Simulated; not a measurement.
# Sb2Yb6, r2SCAN: a self-consistent calculation at fixed positions

Program: an electronic-structure code (development build), plane waves with its own PAW datasets. The cell is a known structure type with other elements put in, at an estimated volume. It was generated, and needn't be a real material.

## Input

Lengths are in Å, energies in eV and positions fractional. Keys for the starting density, mixing and convergence are left out.

```yaml
crystal:
  lattice:
    - [2.604972, 4.511941, 0.0]
    - [-2.604972, 4.511941, 0.0]
    - [0.0, 0.0, 9.260357]
  atoms:
    - { symbol: Sb, position: [0.3333, 0.3334, 0.25] }
    - { symbol: Sb, position: [0.6666, 0.6667, 0.75] }
    - { symbol: Yb, position: [0.0, 0.0, 0.25] }
    - { symbol: Yb, position: [0.0, 0.0, 0.75] }
    - { symbol: Yb, position: [0.3333, 0.3334, 0.583] }
    - { symbol: Yb, position: [0.6666, 0.6667, 0.083] }
    - { symbol: Yb, position: [0.3333, 0.3334, 0.917] }
    - { symbol: Yb, position: [0.6667, 0.6667, 0.417] }
kpoints:
  mp_grid: { grid: [4, 4, 2], shift: [0.0, 0.0, 0.5] }
magnetization:
  spin_polarized: false
scf:
  occupations: { method: fermi_dirac }
  lower_state_search: standard
hamiltonian:
  pseudopotentials: { kind: paw }
  xc: r2scan
basis:
  ecutwfc: 500
```

## Result

- Free energy: -95836.9265 eV per cell, -11979.6158 eV per atom (its zero depends on the PAW datasets)
- Energy extrapolated to zero smearing: -95836.7459 eV per cell
- Valence electrons: 174
- k-points at the start of the run: 16
- Spin: not polarised

Electrons near each atom are the smooth valence density's integral over a sphere (radii in Å: Sb 1.40, Yb 1.40). The spheres may overlap, only waves up to 11 Å⁻¹ are summed, and the values aren't ionic charges.

| Atom | Electrons |
|---|---|
| Sb 1 | 13.31 |
| Sb 2 | 13.31 |
| Yb 3 | 22.13 |
| Yb 4 | 22.13 |
| Yb 5 | 22.13 |
| Yb 6 | 22.13 |
| Yb 7 | 22.13 |
| Yb 8 | 22.13 |

Long-wave Fourier components of the smooth valence density, as its integral over the cell times exp(-iG·r), in electrons:

| h k l | d, Å | Re | Im |
|---|---|---|---|
| 0 0 2 | 4.630 | -23.1 | 0.00 |
| 0 1 0 | 4.512 | -11.4 | 0.02 |
| 1 0 0 | 4.512 | -11.4 | -0.01 |
| 1 1 0 | 4.512 | -11.4 | 0.01 |
| 0 1 1 | 4.056 | 13.8 | 0.00 |
| 0 1 -1 | 4.056 | -13.8 | 0.00 |
| 1 0 1 | 4.056 | 13.8 | -0.01 |
| 1 0 -1 | 4.056 | -13.8 | 0.00 |
| 1 1 1 | 4.056 | -13.8 | 0.00 |
| 1 1 -1 | 4.056 | 13.8 | -0.01 |
| 0 1 2 | 3.231 | -41.9 | 0.00 |
| 0 1 -2 | 3.231 | -41.9 | 0.00 |
| 1 0 2 | 3.231 | -41.9 | 0.01 |
| 1 0 -2 | 3.231 | -41.8 | -0.01 |

This state isn't known to be the ground state.
